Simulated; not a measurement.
# Ir2Ga2, PBEsol: a self-consistent calculation at fixed positions

Program: an electronic-structure code (development build), plane waves with its own PAW datasets. The cell is strained, with displaced atoms. It was generated, and needn't be a real material.

## Input

Lengths are in Å, energies in eV and positions fractional. Keys for the starting density, mixing and convergence are left out.

```yaml
crystal:
  lattice:
    - [6.049156, 0.010368, -0.002559]
    - [0.005184, 3.014018, 0.000509]
    - [-0.00128, 0.000509, 3.027617]
  atoms:
    - { symbol: Ir, position: [0.262489, 0.565051, 0.527738], spin: 1, spin_axis: [0.86419, 0.39902, 0.30653] }
    - { symbol: Ir, position: [0.776883, 0.569688, 0.509382], spin: 1, spin_axis: [0.52705, 0.5352, -0.66014] }
    - { symbol: Ga, position: [0.994802, 0.987953, 0.97115] }
    - { symbol: Ga, position: [0.51766, 0.010819, 0.942007] }
kpoints:
  mp_grid: { grid: [3, 6, 6], shift: [0.5, 0.0, 0.5] }
magnetization:
  noncollinear: true
  spin_orbit: false
scf:
  occupations: { method: methfessel_paxton, width: 0.0128 }
hamiltonian:
  pseudopotentials: { kind: paw }
  xc: pbesol
basis:
  ecutwfc: 420
```

## Result

- Free energy: -31085.3587 eV per cell, -7771.3397 eV per atom (its zero depends on the PAW datasets)
- Energy extrapolated to zero smearing: -31085.3587 eV per cell
- Valence electrons: 60
- k-points at the start of the run: 54
- Spin: spinor wavefunctions, with every site's spin moment under 0.01 μB

Electrons near each atom are the smooth valence density's integral over a sphere (radii in Å: Ir 1.40, Ga 1.40). The spheres may overlap, only waves up to 11 Å⁻¹ are summed, and the values aren't ionic charges.

| Atom | Electrons |
|---|---|
| Ir 1 | 16.12 |
| Ir 2 | 16.30 |
| Ga 3 | 12.79 |
| Ga 4 | 12.56 |

Long-wave Fourier components of the smooth valence density, as its integral over the cell times exp(-iG·r), in electrons:

| h k l | d, Å | Re | Im |
|---|---|---|---|
| 1 0 0 | 6.049 | 1.40 | 1.49 |
| 0 0 1 | 3.028 | -2.46 | 7.32 |
| 2 0 0 | 3.025 | -1.42 | 3.53 |
| 0 1 0 | 3.014 | -0.10 | 8.41 |
| 1 0 -1 | 2.708 | -0.98 | 2.64 |
| 1 0 1 | 2.707 | 0.30 | -0.42 |
| 1 1 0 | 2.701 | -0.84 | 3.01 |
| 1 -1 0 | 2.694 | -0.50 | -0.18 |
| 2 0 -1 | 2.141 | 25.8 | -6.52 |
| 2 0 1 | 2.139 | 26.1 | -1.71 |
| 2 1 0 | 2.139 | 24.1 | -8.93 |
| 0 1 1 | 2.136 | 24.9 | -2.56 |
| 0 1 -1 | 2.136 | 25.9 | -7.64 |
| 2 -1 0 | 2.131 | 26.9 | 1.02 |

This state isn't known to be the ground state.
